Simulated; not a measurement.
# Sr4Pd4Al2, a composed functional: a self-consistent calculation at fixed positions

Program: an electronic-structure code (development build), plane waves with its own PAW datasets. The cell is strained, with displaced atoms. It was generated, and needn't be a real material.

## Input

Lengths are in Å, energies in eV and positions fractional. Keys for the starting density, mixing and convergence are left out.

```yaml
crystal:
  lattice:
    - [-5.117053, -0.014234, 2.851275]
    - [5.218093, 0.010887, 3.025387]
    - [0.069313, 7.345023, 2.934017]
  atoms:
    - { symbol: Sr, position: [0.305116, 0.655505, 0.083395] }
    - { symbol: Sr, position: [0.746667, 0.417892, 0.882122] }
    - { symbol: Sr, position: [0.402234, 0.571421, 0.581162] }
    - { symbol: Sr, position: [0.121409, 0.978276, 0.412461] }
    - { symbol: Pd, position: [0.763846, 0.057579, 0.24199] }
    - { symbol: Pd, position: [0.307205, 0.965458, 0.777108] }
    - { symbol: Pd, position: [0.840557, 0.001524, 0.728029] }
    - { symbol: Pd, position: [0.763832, 0.56602, 0.250715] }
    - { symbol: Al, position: [0.00201, 0.988534, 0.007814] }
    - { symbol: Al, position: [0.761167, 0.256738, 0.461243] }
kpoints:
  mp_grid: { grid: [4, 4, 3], shift: [0.0, 0.0, 0.5] }
magnetization:
  spin_polarized: false
scf:
  occupations: { method: fermi_dirac, width: 0.0462 }
  lower_state_search: "off"
hamiltonian:
  pseudopotentials: { kind: paw }
  xc: { exchange: r2scan, correlation: pbe }
basis:
  ecutwfc: 500
```

## Result

- Free energy: -43245.1392 eV per cell, -4324.5139 eV per atom (its zero depends on the PAW datasets)
- Energy extrapolated to zero smearing: -43245.1241 eV per cell
- Valence electrons: 118
- k-points at the start of the run: 26
- Spin: not polarised

Electrons near each atom are the smooth valence density's integral over a sphere (radii in Å: Sr 1.40, Pd 1.40, Al 1.40). The spheres may overlap, only waves up to 11 Å⁻¹ are summed, and the values aren't ionic charges.

| Atom | Electrons |
|---|---|
| Sr 1 | 8.16 |
| Sr 2 | 8.10 |
| Sr 3 | 8.12 |
| Sr 4 | 8.17 |
| Pd 5 | 17.57 |
| Pd 6 | 17.45 |
| Pd 7 | 17.42 |
| Pd 8 | 17.57 |
| Al 9 | 2.52 |
| Al 10 | 2.56 |

Long-wave Fourier components of the smooth valence density, as its integral over the cell times exp(-iG·r), in electrons:

| h k l | d, Å | Re | Im |
|---|---|---|---|
| 0 0 1 | 7.347 | 0.33 | 0.11 |
| 1 -1 0 | 5.165 | 0.88 | 0.42 |
| 0 1 1 | 4.890 | -3.89 | 21.6 |
| 0 1 0 | 4.885 | 22.6 | 8.74 |
| 1 0 0 | 4.767 | 4.09 | 21.9 |
| 1 0 1 | 4.756 | 21.4 | -2.29 |
| 1 -1 -1 | 4.235 | -12.6 | -2.06 |
| 1 -1 1 | 4.215 | -10.5 | -4.75 |
| 0 0 2 | 3.673 | -41.4 | 1.02 |
| 0 1 2 | 3.562 | -19.3 | 5.95 |
| 0 1 -1 | 3.557 | -5.65 | -18.1 |
| 1 0 -1 | 3.516 | -22.8 | 4.89 |
| 1 0 2 | 3.504 | -6.60 | -24.5 |
| 1 -1 -2 | 3.001 | -20.8 | 4.50 |

This state isn't known to be the ground state.
